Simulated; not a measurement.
# Ca8S7, PBE: a self-consistent calculation at fixed positions

Program: an electronic-structure code (development build), plane waves with its own PAW datasets. The cell is a crystal's, with a point defect. It was generated, and needn't be a real material.

## Input

Lengths are in Å, energies in eV and positions fractional. Keys for the starting density, mixing and convergence are left out.

```yaml
crystal:
  lattice:
    - [0.0, 5.69906641, 5.69906641]
    - [5.69906641, 0.0, 5.69906641]
    - [5.69906641, 5.69906641, 0.0]
  atoms:
    - { symbol: Ca, position: [0.0, 0.0, 0.0] }
    - { symbol: Ca, position: [0.0, 0.0, 0.5], spin: 0.1667 }
    - { symbol: Ca, position: [0.0, 0.5, 0.0], spin: 0.1667 }
    - { symbol: Ca, position: [0.0, 0.5, 0.5], spin: 0.1667 }
    - { symbol: Ca, position: [0.5, 0.0, 0.0], spin: 0.1667 }
    - { symbol: Ca, position: [0.5, 0.0, 0.5], spin: 0.1667 }
    - { symbol: Ca, position: [0.5, 0.5, 0.0], spin: 0.1667 }
    - { symbol: Ca, position: [0.5, 0.5, 0.5] }
    - { symbol: S, position: [0.25, 0.25, 0.25] }
    - { symbol: S, position: [0.25, 0.25, 0.75] }
    - { symbol: S, position: [0.25, 0.75, 0.25] }
    - { symbol: S, position: [0.25, 0.75, 0.75] }
    - { symbol: S, position: [0.75, 0.25, 0.25] }
    - { symbol: S, position: [0.75, 0.25, 0.75] }
    - { symbol: S, position: [0.75, 0.75, 0.25] }
kpoints:
  mp_grid: { grid: [3, 3, 3], shift: [0.0, 0.0, 0.0] }
magnetization:
  spin_polarized: true
scf:
  occupations: { method: fermi_dirac }
hamiltonian:
  pseudopotentials: { kind: paw }
  xc: pbe
basis:
  ecutwfc: 420
total_charge: 1
```

## Result

- Free energy: -20886.7941 eV per cell, -1392.4529 eV per atom (its zero depends on the PAW datasets)
- Energy extrapolated to zero smearing: -20886.7885 eV per cell
- Valence electrons: 121
- k-points at the start of the run: 4
- Spin: collinear
- Total spin moment of the cell: about 0.9 μB

Electrons near each atom are the smooth valence density's integral over a sphere (radii in Å: Ca 1.40, S 1.32). The spheres may overlap, only waves up to 11 Å⁻¹ are summed, and the values aren't ionic charges. The spin moments are the program's own, from other spheres that don't overlap.

| Atom | Electrons | Spin moment, μB |
|---|---|---|
| Ca 1 | 8.44 | 0.00 |
| Ca 2 | 8.41 | 0.02 |
| Ca 3 | 8.41 | 0.02 |
| Ca 4 | 8.41 | 0.02 |
| Ca 5 | 8.41 | 0.02 |
| Ca 6 | 8.41 | 0.02 |
| Ca 7 | 8.41 | 0.02 |
| Ca 8 | 8.44 | 0.00 |
| S 9 | 5.37 | 0.00 |
| S 10 | 5.37 | 0.01 |
| S 11 | 5.37 | 0.01 |
| S 12 | 5.37 | 0.01 |
| S 13 | 5.37 | 0.01 |
| S 14 | 5.37 | 0.01 |
| S 15 | 5.37 | 0.01 |

Long-wave Fourier components of the smooth valence density, as its integral over the cell times exp(-iG·r), in electrons:

| h k l | d, Å | Re | Im |
|---|---|---|---|
| 0 1 0 | 6.581 | 0.00 | -5.32 |
| 1 0 0 | 6.581 | 0.00 | -5.32 |
| 1 1 1 | 6.581 | 0.00 | 5.32 |
| 0 0 1 | 6.581 | 0.00 | -5.32 |
| 0 1 1 | 5.699 | 5.06 | 0.00 |
| 1 0 1 | 5.699 | 5.06 | 0.00 |
| 1 1 0 | 5.699 | 5.06 | 0.00 |
| 1 2 1 | 4.030 | -3.94 | 0.00 |
| 2 1 1 | 4.030 | -3.94 | 0.00 |
| 0 1 -1 | 4.030 | -3.94 | 0.00 |
| 1 0 -1 | 4.030 | -3.94 | 0.00 |
| 1 1 2 | 4.030 | -3.94 | 0.00 |
| 1 -1 0 | 4.030 | -3.94 | 0.00 |
| 0 2 1 | 3.437 | 0.00 | 3.28 |

This state isn't known to be the ground state.
